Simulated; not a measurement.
# Li2Si2S7Se, a composed functional: a self-consistent calculation at fixed positions

Program: an electronic-structure code (development build), plane waves with its own PAW datasets. The cell is a crystal's, with a point defect. It was generated, and needn't be a real material.

## Input

Lengths are in Å, energies in eV and positions fractional. Keys for the starting density, mixing and convergence are left out.

```yaml
crystal:
  lattice:
    - [-3.858077, 3.861065, 3.577328]
    - [3.831836, -3.904699, 3.596498]
    - [3.870687, 3.917308, -3.62542]
  atoms:
    - { symbol: Li, position: [0.854955, 0.127652, 0.74257] }
    - { symbol: Li, position: [0.146483, 0.918508, 0.282793] }
    - { symbol: Si, position: [0.404513, 0.621021, 0.752079] }
    - { symbol: Si, position: [0.644204, 0.369119, 0.263377] }
    - { symbol: S, position: [0.302572, 0.228781, 0.084759] }
    - { symbol: Se, position: [0.186599, 0.625531, 0.932427] }
    - { symbol: S, position: [0.606138, 0.18078, 0.423384] }
    - { symbol: S, position: [0.192209, 0.270723, 0.580899] }
    - { symbol: S, position: [0.770987, 0.833597, 0.925489] }
    - { symbol: S, position: [0.827735, 0.729046, 0.442103] }
    - { symbol: S, position: [0.369066, 0.775216, 0.559679] }
    - { symbol: S, position: [0.814635, 0.391887, 0.075851] }
kpoints:
  mp_grid: { grid: [4, 4, 4], shift: [0.5, 0.5, 0.0] }
magnetization:
  spin_polarized: false
scf:
  occupations: { method: gaussian, width: 0.0864 }
  lower_state_search: "off"
hamiltonian:
  pseudopotentials: { kind: paw }
  xc: { exchange: r2scan, correlation: pbe }
basis:
  ecutwfc: 500
```

## Result

- Free energy: -13504.1553 eV per cell, -1125.3463 eV per atom (its zero depends on the PAW datasets)
- Energy extrapolated to zero smearing: -13504.1344 eV per cell
- Valence electrons: 72
- k-points at the start of the run: 32
- Spin: not polarised

Electrons near each atom are the smooth valence density's integral over a sphere (radii in Å: Li 1.40, Si 1.40, S 1.32, Se 1.40). The spheres may overlap, only waves up to 11 Å⁻¹ are summed, and the values aren't ionic charges.

| Atom | Electrons |
|---|---|
| Li 1 | 2.84 |
| Li 2 | 2.89 |
| Si 3 | 5.61 |
| Si 4 | 6.06 |
| S 5 | 5.57 |
| Se 6 | 15.08 |
| S 7 | 5.61 |
| S 8 | 5.63 |
| S 9 | 5.51 |
| S 10 | 5.51 |
| S 11 | 5.55 |
| S 12 | 5.51 |

Long-wave Fourier components of the smooth valence density, as its integral over the cell times exp(-iG·r), in electrons:

| h k l | d, Å | Re | Im |
|---|---|---|---|
| 0 0 1 | 5.482 | 7.30 | 3.56 |
| 1 -1 0 | 5.464 | -8.58 | 2.71 |
| 0 1 -1 | 5.306 | -1.00 | 8.08 |
| 1 0 -1 | 5.269 | -0.66 | -9.33 |
| 1 0 0 | 5.241 | 2.41 | -8.55 |
| 0 1 0 | 5.230 | -8.90 | 6.04 |
| 1 -1 1 | 3.889 | -22.1 | 0.65 |
| 1 -1 -1 | 3.851 | 7.21 | 5.55 |
| 1 1 -1 | 3.587 | 6.56 | 6.96 |
| 0 1 -2 | 3.146 | 6.42 | 8.17 |
| 1 -2 1 | 3.131 | 12.1 | 6.49 |
| 1 0 -2 | 3.128 | 2.66 | -8.47 |
| 2 -1 0 | 3.112 | 5.96 | 7.73 |
| 1 0 1 | 3.111 | 11.1 | -4.21 |

This state isn't known to be the ground state.
